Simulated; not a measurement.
# Mg4Ge4Ba2, r2SCAN: a self-consistent calculation at fixed positions

Program: an electronic-structure code (development build), plane waves with its own PAW datasets. The cell is strained, with displaced atoms. It was generated, and needn't be a real material.

## Input

Lengths are in Å, energies in eV and positions fractional. Keys for the starting density, mixing and convergence are left out.

```yaml
crystal:
  lattice:
    - [-2.14131, 2.296338, 5.637282]
    - [4.711843, 0.080038, 0.143927]
    - [2.301385, 6.941936, -5.593116]
  atoms:
    - { symbol: Mg, position: [0.107625, 0.260771, 0.609247] }
    - { symbol: Mg, position: [0.599405, 0.238811, 0.118395] }
    - { symbol: Mg, position: [0.349176, 0.705688, 0.869552] }
    - { symbol: Mg, position: [0.844048, 0.723321, 0.363935] }
    - { symbol: Ge, position: [0.10534, 0.441763, 0.305802] }
    - { symbol: Ge, position: [0.570315, 0.399422, 0.824626] }
    - { symbol: Ge, position: [0.452169, 0.652796, 0.189215] }
    - { symbol: Ge, position: [0.941064, 0.613488, 0.685728] }
    - { symbol: Ba, position: [0.99922, 0.978423, 0.004423] }
    - { symbol: Ba, position: [0.482519, 0.964045, 0.508265] }
kpoints:
  mp_grid: { grid: [3, 4, 2], shift: [0.5, 0.0, 0.0] }
magnetization:
  spin_polarized: false
scf:
  occupations: { method: fermi_dirac }
  lower_state_search: "off"
hamiltonian:
  pseudopotentials: { kind: paw }
  xc: r2scan
basis:
  ecutwfc: 500
```

## Result

- Free energy: -36850.5514 eV per cell, -3685.0551 eV per atom (its zero depends on the PAW datasets)
- Energy extrapolated to zero smearing: -36850.5029 eV per cell
- Valence electrons: 116
- k-points at the start of the run: 14
- Spin: not polarised

Electrons near each atom are the smooth valence density's integral over a sphere (radii in Å: Mg 1.40, Ge 1.40, Ba 1.40). The spheres may overlap, only waves up to 11 Å⁻¹ are summed, and the values aren't ionic charges.

| Atom | Electrons |
|---|---|
| Mg 1 | 8.98 |
| Mg 2 | 9.04 |
| Mg 3 | 9.10 |
| Mg 4 | 9.03 |
| Ge 5 | 12.98 |
| Ge 6 | 12.97 |
| Ge 7 | 13.11 |
| Ge 8 | 12.99 |
| Ba 9 | 7.38 |
| Ba 10 | 7.37 |

Long-wave Fourier components of the smooth valence density, as the integral over the cell of the density times exp(-iG·r), in electrons:

| h k l | d, Å | Re | Im |
|---|---|---|---|
| 0 0 1 | 8.533 | 1.07 | -1.14 |
| 1 0 0 | 5.885 | -2.21 | -2.49 |
| 1 0 -1 | 5.690 | -18.9 | -2.44 |
| 0 1 0 | 4.443 | -28.2 | 7.86 |
| 1 0 1 | 4.290 | -22.7 | 4.33 |
| 0 0 2 | 4.267 | -20.2 | -0.37 |
| 1 -1 -1 | 4.256 | -16.2 | -3.14 |
| 0 1 1 | 4.222 | 4.73 | -2.51 |
| 1 0 -2 | 4.070 | -0.70 | 2.71 |
| 1 -1 0 | 4.033 | -2.01 | 1.62 |
| 0 1 -1 | 3.709 | -3.06 | 0.15 |
| 1 -1 -2 | 3.618 | 0.88 | -4.81 |
| 0 1 2 | 3.352 | 19.3 | -13.6 |
| 1 -1 1 | 3.240 | 18.8 | -2.22 |

This state isn't known to be the ground state.
